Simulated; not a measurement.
# Nb4Hf6Ga6, r2SCAN: a self-consistent calculation at fixed positions

Program: an electronic-structure code (development build), plane waves with its own PAW datasets. The cell is a slab in vacuum. It was generated, and needn't be a real material.

## Input

Lengths are in Å, energies in eV and positions fractional. Keys for the starting density, mixing and convergence are left out.

```yaml
crystal:
  lattice:
    - [7.93812, 0.0, 0.0]
    - [3.975376, 7.055381, 0.0]
    - [0.0, 0.0, 14.354948]
  atoms:
    - { symbol: Nb, position: [0.344318, 0.36968, 0.234304] }
    - { symbol: Nb, position: [0.691685, 0.652269, 0.042075] }
    - { symbol: Nb, position: [0.678227, 0.678386, 0.236272] }
    - { symbol: Nb, position: [0.344521, 0.370025, 0.034433] }
    - { symbol: Hf, position: [0.268316, 0.754081, 0.345914] }
    - { symbol: Hf, position: [0.263507, 0.995946, 0.143663] }
    - { symbol: Hf, position: [0.068585, 0.248585, 0.356606] }
    - { symbol: Hf, position: [0.811535, 0.1887, 0.133004] }
    - { symbol: Hf, position: [0.757523, 0.008191, 0.347716] }
    - { symbol: Hf, position: [0.99448, 0.743821, 0.149823] }
    - { symbol: Ga, position: [0.654404, 0.403899, 0.33798] }
    - { symbol: Ga, position: [0.597152, 0.02153, 0.132496] }
    - { symbol: Ga, position: [0.033901, 0.655121, 0.339309] }
    - { symbol: Ga, position: [0.398798, 0.624551, 0.170699] }
    - { symbol: Ga, position: [0.404185, 0.022306, 0.322171] }
    - { symbol: Ga, position: [0.024242, 0.362367, 0.152233] }
kpoints:
  mp_grid: { grid: [3, 3, 1], shift: [0.0, 0.5, 0.0] }
magnetization:
  spin_polarized: false
scf:
  occupations: { method: fermi_dirac }
  lower_state_search: "off"
hamiltonian:
  pseudopotentials: { kind: paw }
  xc: r2scan
basis:
  ecutwfc: 500
```

## Result

- Free energy: -135381.5879 eV per cell, -8461.3492 eV per atom (its zero depends on the PAW datasets)
- Energy extrapolated to zero smearing: -135381.3050 eV per cell
- Valence electrons: 286
- k-points at the start of the run: 5
- Spin: not polarised

Electrons near each atom are the smooth valence density's integral over a sphere (radii in Å: Nb 1.40, Hf 1.40, Ga 1.40). The spheres may overlap, only waves up to 11 Å⁻¹ are summed, and the values aren't ionic charges.

| Atom | Electrons |
|---|---|
| Nb 1 | 11.18 |
| Nb 2 | 11.03 |
| Nb 3 | 11.17 |
| Nb 4 | 10.99 |
| Hf 5 | 23.85 |
| Hf 6 | 23.83 |
| Hf 7 | 23.75 |
| Hf 8 | 23.73 |
| Hf 9 | 23.69 |
| Hf 10 | 23.77 |
| Ga 11 | 12.04 |
| Ga 12 | 12.23 |
| Ga 13 | 12.43 |
| Ga 14 | 12.42 |
| Ga 15 | 12.42 |
| Ga 16 | 12.25 |

Long-wave Fourier components of the smooth valence density, as its integral over the cell times exp(-iG·r), in electrons:

| h k l | d, Å | Re | Im |
|---|---|---|---|
| 0 0 1 | 14.355 | 32.6 | -216 |
| 0 0 2 | 7.178 | -69.8 | -19.1 |
| 0 1 0 | 7.055 | 20.4 | 3.33 |
| 1 1 0 | 6.921 | 8.41 | 2.48 |
| 1 0 0 | 6.916 | 16.6 | -10.1 |
| 0 1 1 | 6.332 | 0.13 | -20.6 |
| 0 1 -1 | 6.332 | -11.2 | 19.0 |
| 1 1 1 | 6.234 | -6.73 | -7.74 |
| 1 1 -1 | 6.234 | -9.06 | 11.1 |
| 1 0 1 | 6.231 | -17.4 | -8.57 |
| 1 0 -1 | 6.231 | 3.07 | 21.7 |
| 0 1 2 | 5.032 | -7.86 | -12.0 |
| 0 1 -2 | 5.032 | -7.75 | -8.00 |
| 1 1 2 | 4.982 | -6.19 | 4.13 |

This state isn't known to be the ground state.
